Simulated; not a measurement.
# P10Lu2, r2SCAN: a self-consistent calculation at fixed positions

Program: an electronic-structure code (development build), plane waves with its own PAW datasets. The cell is a known structure type with other elements put in, at an estimated volume. It was generated, and needn't be a real material.

## Input

Lengths are in Å, energies in eV and positions fractional. Keys for the starting density, mixing and convergence are left out.

```yaml
crystal:
  lattice:
    - [4.879819, 0.0, 0.0]
    - [0.0, 9.555082, 0.0]
    - [-1.35297, 0.0, 5.306742]
  atoms:
    - { symbol: P, position: [0.8804, 0.0901, 0.5395] }
    - { symbol: P, position: [0.1196, 0.5901, 0.4605] }
    - { symbol: P, position: [0.1196, 0.9099, 0.4605] }
    - { symbol: P, position: [0.8804, 0.4099, 0.5395] }
    - { symbol: Lu, position: [0.4673, 0.25, 0.13389] }
    - { symbol: Lu, position: [0.5327, 0.75, 0.86611] }
    - { symbol: P, position: [0.7918, 0.03809, 0.8947] }
    - { symbol: P, position: [0.2082, 0.53809, 0.1053] }
    - { symbol: P, position: [0.2082, 0.96191, 0.1053] }
    - { symbol: P, position: [0.7918, 0.46191, 0.8947] }
    - { symbol: P, position: [0.2113, 0.25, 0.5806] }
    - { symbol: P, position: [0.7887, 0.75, 0.4194] }
kpoints:
  mp_grid: { grid: [4, 2, 4], shift: [0.0, 0.0, 0.0] }
magnetization:
  spin_polarized: false
scf:
  occupations: { method: fermi_dirac, width: 0.022 }
  lower_state_search: "off"
hamiltonian:
  pseudopotentials: { kind: paw }
  xc: r2scan
basis:
  ecutwfc: 500
```

## Result

- Free energy: -37085.6552 eV per cell, -3090.4713 eV per atom (its zero depends on the PAW datasets)
- Energy extrapolated to zero smearing: -37085.6552 eV per cell
- Valence electrons: 100
- k-points at the start of the run: 20
- Spin: not polarised

Electrons near each atom are the smooth valence density's integral over a sphere (radii in Å: P 1.39, Lu 1.40). The spheres may overlap, only waves up to 11 Å⁻¹ are summed, and the values aren't ionic charges.

| Atom | Electrons |
|---|---|
| P 1 | 4.94 |
| P 2 | 4.94 |
| P 3 | 4.94 |
| P 4 | 4.94 |
| Lu 5 | 22.66 |
| Lu 6 | 22.66 |
| P 7 | 4.75 |
| P 8 | 4.75 |
| P 9 | 4.75 |
| P 10 | 4.75 |
| P 11 | 4.73 |
| P 12 | 4.73 |

Long-wave Fourier components of the smooth valence density, as its integral over the cell times exp(-iG·r), in electrons:

| h k l | d, Å | Re | Im |
|---|---|---|---|
| 0 0 1 | 5.307 | 20.0 | 0.00 |
| 0 2 0 | 4.777 | -31.0 | 0.00 |
| 1 0 0 | 4.729 | -26.5 | 0.00 |
| 0 1 1 | 4.639 | -24.2 | 0.00 |
| 0 1 -1 | 4.639 | 24.2 | 0.00 |
| 1 1 0 | 4.238 | -6.91 | 0.00 |
| 1 -1 0 | 4.238 | 6.91 | 0.00 |
| 1 0 -1 | 4.064 | -20.6 | 0.00 |
| 1 1 -1 | 3.740 | -32.4 | 0.00 |
| 1 -1 -1 | 3.740 | 32.4 | 0.00 |
| 0 2 1 | 3.551 | -17.7 | 0.00 |
| 0 2 -1 | 3.551 | -17.7 | 0.00 |
| 1 2 0 | 3.361 | 39.2 | 0.00 |
| 1 -2 0 | 3.361 | 39.2 | 0.00 |

This state isn't known to be the ground state.
